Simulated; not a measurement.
# Pt3In, a composed functional: a self-consistent calculation at fixed positions

Program: an electronic-structure code (development build), plane waves with its own PAW datasets. The cell is a known structure type with other elements put in, at an estimated volume, with no exact symmetry. It was generated, and needn't be a real material.

## Input

Lengths are in Å, energies in eV and positions fractional. Keys for the starting density, mixing and convergence are left out.

```yaml
crystal:
  lattice:
    - [4.14637387, -0.00220828, 0.01882621]
    - [-0.00220828, 4.16709652, 0.01127907]
    - [0.01882621, 0.01127907, 4.10565993]
  atoms:
    - { symbol: Pt, position: [0.52287, 0.484729, 0.0404] }
    - { symbol: Pt, position: [0.993243, 0.494076, 0.460995] }
    - { symbol: Pt, position: [0.523758, 0.00616, 0.498178] }
    - { symbol: In, position: [0.934447, 0.948533, 0.023791] }
kpoints:
  mp_grid: { grid: [4, 4, 5], shift: [0.0, 0.5, 0.5] }
magnetization:
  spin_polarized: false
scf:
  occupations: { method: fermi_dirac }
  lower_state_search: "off"
hamiltonian:
  pseudopotentials: { kind: paw }
  xc: { exchange: { rpw86: 0.45, b88: 0.55 }, correlation: pbe }
basis:
  ecutwfc: 420
```

## Result

- Free energy: -43371.7069 eV per cell, -10842.9267 eV per atom (its zero depends on the PAW datasets)
- Energy extrapolated to zero smearing: -43371.6459 eV per cell
- Valence electrons: 67
- k-points at the start of the run: 40
- Spin: not polarised

Electrons near each atom are the smooth valence density's integral over a sphere (radii in Å: Pt 1.40, In 1.40). The spheres may overlap, only waves up to 11 Å⁻¹ are summed, and the values aren't ionic charges.

| Atom | Electrons |
|---|---|
| Pt 1 | 16.98 |
| Pt 2 | 16.95 |
| Pt 3 | 16.94 |
| In 4 | 11.68 |

Long-wave Fourier components of the smooth valence density, as its integral over the cell times exp(-iG·r), in electrons:

| h k l | d, Å | Re | Im |
|---|---|---|---|
| 0 1 0 | 4.167 | -4.63 | 0.69 |
| 1 0 0 | 4.146 | -4.71 | 8.39 |
| 0 0 1 | 4.106 | -4.32 | -8.28 |
| 1 -1 0 | 2.941 | -3.52 | -0.74 |
| 1 1 0 | 2.938 | -4.96 | 5.62 |
| 0 1 1 | 2.933 | -3.64 | 6.20 |
| 1 0 1 | 2.931 | -2.32 | 1.55 |
| 0 1 -1 | 2.917 | -3.62 | -1.92 |
| 1 0 -1 | 2.904 | -4.19 | 3.20 |
| 1 1 1 | 2.401 | 29.3 | 2.01 |
| 1 -1 1 | 2.394 | 29.8 | -3.09 |
| 1 -1 -1 | 2.388 | 30.6 | -1.50 |
| 1 1 -1 | 2.377 | 28.2 | 3.23 |
| 0 2 0 | 2.083 | 24.3 | 4.29 |

This state isn't known to be the ground state.
